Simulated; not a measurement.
# S4Fe2K2, PBE with spin-orbit coupling: a self-consistent calculation at fixed positions

Program: an electronic-structure code (development build), plane waves with its own PAW datasets. The cell is strained, with displaced atoms. It was generated, and needn't be a real material.

## Input

Lengths are in Å, energies in eV and positions fractional. Keys for the starting density, mixing and convergence are left out.

```yaml
crystal:
  lattice:
    - [3.592746, 5.696956, -0.025162]
    - [3.465693, -5.617548, -0.016042]
    - [2.098122, 0.02731, -4.928713]
  atoms:
    - { symbol: S, position: [0.303774, 0.091254, 0.891204] }
    - { symbol: S, position: [0.920984, 0.690498, 0.587089] }
    - { symbol: S, position: [0.689364, 0.916007, 0.113064] }
    - { symbol: S, position: [0.068415, 0.293359, 0.414826] }
    - { symbol: Fe, position: [0.977912, 0.002833, 0.745052], spin: 4, spin_axis: [0.39168, 0.0051, -0.92009] }
    - { symbol: Fe, position: [0.997594, 0.972617, 0.256194], spin: 4, spin_axis: [0.39168, 0.0051, -0.92009] }
    - { symbol: K, position: [0.349463, 0.639589, 0.748727] }
    - { symbol: K, position: [0.643082, 0.353498, 0.24651] }
kpoints:
  mp_grid: { grid: [3, 3, 4], shift: [0.0, 0.5, 0.5] }
magnetization:
  noncollinear: true
  spin_orbit: true
scf:
  occupations: { method: fermi_dirac }
hamiltonian:
  pseudopotentials: { kind: paw_fr }
  xc: pbe
basis:
  ecutwfc: 420
```

## Result

- Free energy: -15651.7914 eV per cell, -1956.4739 eV per atom (its zero depends on the PAW datasets)
- Energy extrapolated to zero smearing: -15651.7809 eV per cell
- Valence electrons: 74
- k-points at the start of the run: 36
- Spin: spinor wavefunctions
- Total spin moment of the cell: about (0.0, 0.0, 0.0) μB

Electrons near each atom are the smooth valence density's integral over a sphere (radii in Å: S 1.32, Fe 1.40, K 1.40). The spheres may overlap, only waves up to 11 Å⁻¹ are summed, and the values aren't ionic charges. The spin moments are the program's own, under a smooth weight round each atom that overlaps its neighbours', so an atom can show some of a neighbour's spin and they needn't add up to the total.

| Atom | Electrons | Spin moment (x, y, z), μB |
|---|---|---|
| S 1 | 5.34 | 0.03, 0.00, -0.04 |
| S 2 | 5.47 | 0.06, 0.00, -0.07 |
| S 3 | 5.38 | -0.01, 0.00, 0.02 |
| S 4 | 5.44 | -0.07, 0.00, 0.08 |
| Fe 5 | 15.99 | -1.87, -0.01, 1.89 |
| Fe 6 | 16.03 | 1.86, 0.01, -1.88 |
| K 7 | 7.82 | 0.00, 0.00, 0.00 |
| K 8 | 7.82 | 0.00, 0.00, 0.00 |

Long-wave Fourier components of the smooth valence density, as its integral over the cell times exp(-iG·r), in electrons:

| h k l | d, Å | Re | Im |
|---|---|---|---|
| 1 0 0 | 5.670 | 24.8 | 2.19 |
| 1 -1 0 | 5.656 | 27.8 | 0.04 |
| 0 1 0 | 5.573 | 24.4 | 1.64 |
| 0 0 1 | 4.916 | -1.67 | -0.04 |
| 1 0 1 | 4.589 | 2.23 | -0.01 |
| 0 1 1 | 4.532 | -2.18 | -0.65 |
| 1 -1 1 | 3.713 | -8.04 | -0.07 |
| 1 -1 -1 | 3.708 | 6.58 | -0.29 |
| 1 1 1 | 3.393 | -0.05 | 0.11 |
| 2 -1 0 | 3.288 | 30.6 | 1.69 |
| 1 1 0 | 3.239 | 25.3 | 3.75 |
| 1 -2 0 | 3.231 | 30.6 | -1.29 |
| 1 0 -1 | 3.203 | -16.2 | -0.33 |
| 0 1 -1 | 3.187 | 11.5 | 0.04 |

This state isn't known to be the ground state.
